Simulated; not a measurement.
# Ga4Ce2Mn2, PBE: a self-consistent calculation at fixed positions

Program: an electronic-structure code (development build), plane waves with its own PAW datasets. The cell is a known structure type with other elements put in, then strained and with its atoms displaced. It was generated, and needn't be a real material.

## Input

Lengths are in Å, energies in eV and positions fractional. Keys for the starting density, mixing and convergence are left out.

```yaml
crystal:
  lattice:
    - [4.149395, -0.184071, -0.028309]
    - [2.466959, -8.667569, -0.128945]
    - [0.02778, -0.052859, -4.02109]
  atoms:
    - { symbol: Ga, position: [0.543209, 0.076218, 0.725519] }
    - { symbol: Ga, position: [0.53334, 0.924173, 0.307471] }
    - { symbol: Ce, position: [0.130683, 0.804485, 0.705903] }
    - { symbol: Ce, position: [0.916847, 0.216486, 0.22879] }
    - { symbol: Ga, position: [0.323621, 0.372253, 0.739966] }
    - { symbol: Ga, position: [0.672883, 0.657252, 0.243809] }
    - { symbol: Mn, position: [0.743883, 0.50607, 0.691986] }
    - { symbol: Mn, position: [0.249503, 0.521704, 0.243613] }
kpoints:
  mp_grid: { grid: [5, 2, 5], shift: [0.5, 0.0, 0.0] }
magnetization:
  spin_polarized: false
scf:
  occupations: { method: fermi_dirac }
  lower_state_search: "off"
hamiltonian:
  pseudopotentials: { kind: paw }
  xc: pbe
basis:
  ecutwfc: 420
```

## Result

- Free energy: -36081.2083 eV per cell, -4510.1510 eV per atom (its zero depends on the PAW datasets)
- Energy extrapolated to zero smearing: -36080.9601 eV per cell
- Valence electrons: 106
- k-points at the start of the run: 26
- Spin: not polarised

Electrons near each atom are the smooth valence density's integral over a sphere (radii in Å: Ga 1.40, Ce 1.40, Mn 1.40). The spheres may overlap, only waves up to 11 Å⁻¹ are summed, and the values aren't ionic charges.

| Atom | Electrons |
|---|---|
| Ga 1 | 12.42 |
| Ga 2 | 12.55 |
| Ce 3 | 9.43 |
| Ce 4 | 9.38 |
| Ga 5 | 12.59 |
| Ga 6 | 12.77 |
| Mn 7 | 14.80 |
| Mn 8 | 14.73 |

Long-wave Fourier components of the smooth valence density, as its integral over the cell times exp(-iG·r), in electrons:

| h k l | d, Å | Re | Im |
|---|---|---|---|
| 0 1 0 | 8.548 | -16.1 | 3.52 |
| 0 2 0 | 4.274 | 19.9 | -1.82 |
| 1 1 0 | 4.105 | -13.7 | 2.58 |
| 0 0 1 | 4.020 | -10.4 | -0.43 |
| 1 0 0 | 3.941 | -19.7 | 3.27 |
| 0 1 1 | 3.674 | 13.2 | -2.26 |
| 0 1 -1 | 3.602 | -15.3 | -2.97 |
| 1 2 0 | 3.500 | 1.96 | 0.80 |
| 1 -1 0 | 3.213 | -2.72 | 6.23 |
| 0 2 1 | 2.966 | -15.3 | 0.67 |
| 1 1 1 | 2.898 | -6.18 | 4.78 |
| 0 2 -1 | 2.891 | 3.75 | -6.95 |
| 0 3 0 | 2.849 | -7.37 | 1.94 |
| 1 1 -1 | 2.847 | 12.8 | -0.23 |

This state isn't known to be the ground state.
